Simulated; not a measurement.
# TlPd3, a composed functional: a self-consistent calculation at fixed positions

Program: an electronic-structure code (development build), plane waves with its own PAW datasets. The cell matches entry 1522856 of the Crystallography Open Database, at 0.994 times its volume per atom.

## Input

Lengths are in Å, energies in eV and positions fractional. Keys for the starting density, mixing and convergence are left out.

```yaml
crystal:
  lattice:
    - [-2.0689728, 2.0689728, 3.74121782]
    - [2.0689728, -2.0689728, 3.74121782]
    - [2.0689728, 2.0689728, -3.74121782]
  atoms:
    - { symbol: Tl, position: [0.0, 0.0, 0.0] }
    - { symbol: Pd, position: [0.75, 0.25, 0.5], spin: 1.0 }
    - { symbol: Pd, position: [0.25, 0.75, 0.5], spin: 1.0 }
    - { symbol: Pd, position: [0.5, 0.5, 0.0], spin: 1.0 }
kpoints:
  mp_grid: { grid: [3, 3, 4], shift: [0, 0, 0] }
magnetization:
  spin_polarized: true
scf:
  occupations: { method: fermi_dirac }
hamiltonian:
  pseudopotentials: { kind: paw }
  xc: { exchange: pbe, correlation: pbe, exx: { coeff: 0.117 } }
basis:
  ecutwfc: 420
```

## Result

The hybrid ran on the mesh above. Its free energy and density were then corrected to a 5×5×6 mesh, by adding the change that a PBE run showed between the two meshes.

- Free energy: -32366.5264 eV per cell, -8091.6316 eV per atom (its zero depends on the PAW datasets)
- Valence electrons: 67
- k-points at the start of the run: 14
- Spin: collinear, with every site's spin moment under 0.01 μB

Electrons near each atom are the smooth valence density's integral over a sphere (radii in Å: Tl 1.40, Pd 1.40). The spheres may overlap, only waves up to 11 Å⁻¹ are summed, and the values aren't ionic charges.

| Atom | Electrons |
|---|---|
| Tl 1 | 11.46 |
| Pd 2 | 17.37 |
| Pd 3 | 17.37 |
| Pd 4 | 17.36 |

Long-wave Fourier components of the smooth valence density, as its integral over the cell times exp(-iG·r), in electrons:

| h k l | d, Å | Re | Im |
|---|---|---|---|
| 1 1 -1 | 3.741 | -5.09 | 0.00 |
| 0 1 0 | 3.621 | -5.06 | 0.00 |
| 0 1 -1 | 3.621 | -5.06 | 0.00 |
| 1 0 0 | 3.621 | -5.06 | 0.00 |
| 1 0 -1 | 3.621 | -5.06 | 0.00 |
| 0 0 1 | 2.926 | -4.72 | 0.00 |
| 1 -1 0 | 2.926 | -4.72 | 0.00 |
| 0 2 -1 | 2.305 | 31.8 | 0.00 |
| 1 1 0 | 2.305 | 31.8 | 0.00 |
| 1 1 -2 | 2.305 | 31.8 | 0.00 |
| 2 0 -1 | 2.305 | 31.8 | 0.00 |
| 1 2 -2 | 2.136 | -3.87 | 0.00 |
| 1 2 -1 | 2.136 | -3.87 | 0.00 |
| 2 1 -2 | 2.136 | -3.87 | 0.00 |

This state isn't known to be the ground state.
